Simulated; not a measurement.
# SmCl2, PBE +U with spin-orbit coupling: a self-consistent calculation at fixed positions

Program: an electronic-structure code (development build), plane waves with its own PAW datasets. The cell is a known structure type with other elements put in, at an estimated volume, with no exact symmetry. It was generated, and needn't be a real material.

## Input

Lengths are in Å, energies in eV and positions fractional. Keys for the starting density, mixing and convergence are left out.

```yaml
crystal:
  lattice:
    - [0.0, 3.46083428, 3.46083428]
    - [3.46083428, 0.0, 3.46083428]
    - [3.46083428, 3.46083428, 0.0]
  atoms:
    - { symbol: Sm, position: [0.98514584, 0.991281914, 0.026832198] }
    - { symbol: Cl, position: [0.297839077, 0.265100253, 0.196894739] }
    - { symbol: Cl, position: [0.745080595, 0.749188691, 0.7475293] }
kpoints:
  mp_grid: { grid: [5, 5, 5], shift: [0.0, 0.0, 0.0] }
magnetization:
  noncollinear: true
  spin_orbit: true
scf:
  occupations: { method: fermi_dirac }
hamiltonian:
  pseudopotentials: { kind: paw_fr }
  xc: pbe
  hubbard:
    projectors: all-electron-ortho-atomic
    sites: [{ species: Sm, l: f, u: 3.02, j: 0.72 }]
basis:
  ecutwfc: 420
```

## Result

- Free energy: -10417.5691 eV per cell, -3472.5230 eV per atom (its zero depends on the PAW datasets)
- Energy extrapolated to zero smearing: -10417.5689 eV per cell
- Valence electrons: 30
- k-points at the start of the run: 63
- Spin: spinor wavefunctions, with every site's spin moment under 0.01 μB

Electrons near each atom are the smooth valence density's integral over a sphere (radii in Å: Sm 1.40, Cl 1.28). The spheres may overlap, only waves up to 11 Å⁻¹ are summed, and the values aren't ionic charges.

| Atom | Electrons |
|---|---|
| Sm 1 | 13.76 |
| Cl 2 | 6.28 |
| Cl 3 | 6.27 |

Eigenvalues of the Hubbard occupation matrices (spin and orbital together):

- Sm 1 4f: 0.00 0.00 0.00 0.00 0.00 0.00 0.01 0.01 0.99 0.99 0.99 0.99 0.99 0.99

Long-wave Fourier components of the smooth valence density, as its integral over the cell times exp(-iG·r), in electrons:

| h k l | d, Å | Re | Im |
|---|---|---|---|
| 0 0 1 | 3.996 | 12.4 | -1.57 |
| 0 1 0 | 3.996 | 10.5 | 0.62 |
| 1 0 0 | 3.996 | 9.35 | 1.23 |
| 1 1 1 | 3.996 | 11.5 | -0.23 |
| 0 1 1 | 3.461 | 1.54 | -2.25 |
| 1 0 1 | 3.461 | 1.45 | -1.10 |
| 1 1 0 | 3.461 | 1.70 | 2.99 |
| 0 1 -1 | 2.447 | 11.7 | 0.54 |
| 1 0 -1 | 2.447 | 11.4 | 0.42 |
| 1 1 2 | 2.447 | 11.9 | -0.52 |
| 1 2 1 | 2.447 | 12.1 | 0.00 |
| 1 -1 0 | 2.447 | 12.0 | -0.17 |
| 2 1 1 | 2.447 | 11.9 | -0.16 |
| 0 1 2 | 2.087 | 4.67 | -1.83 |

A later search on this cell and these settings reached a lower state, so the state above isn't the ground state. An open f shell has many self-consistent states, and a run often ends in a higher one.
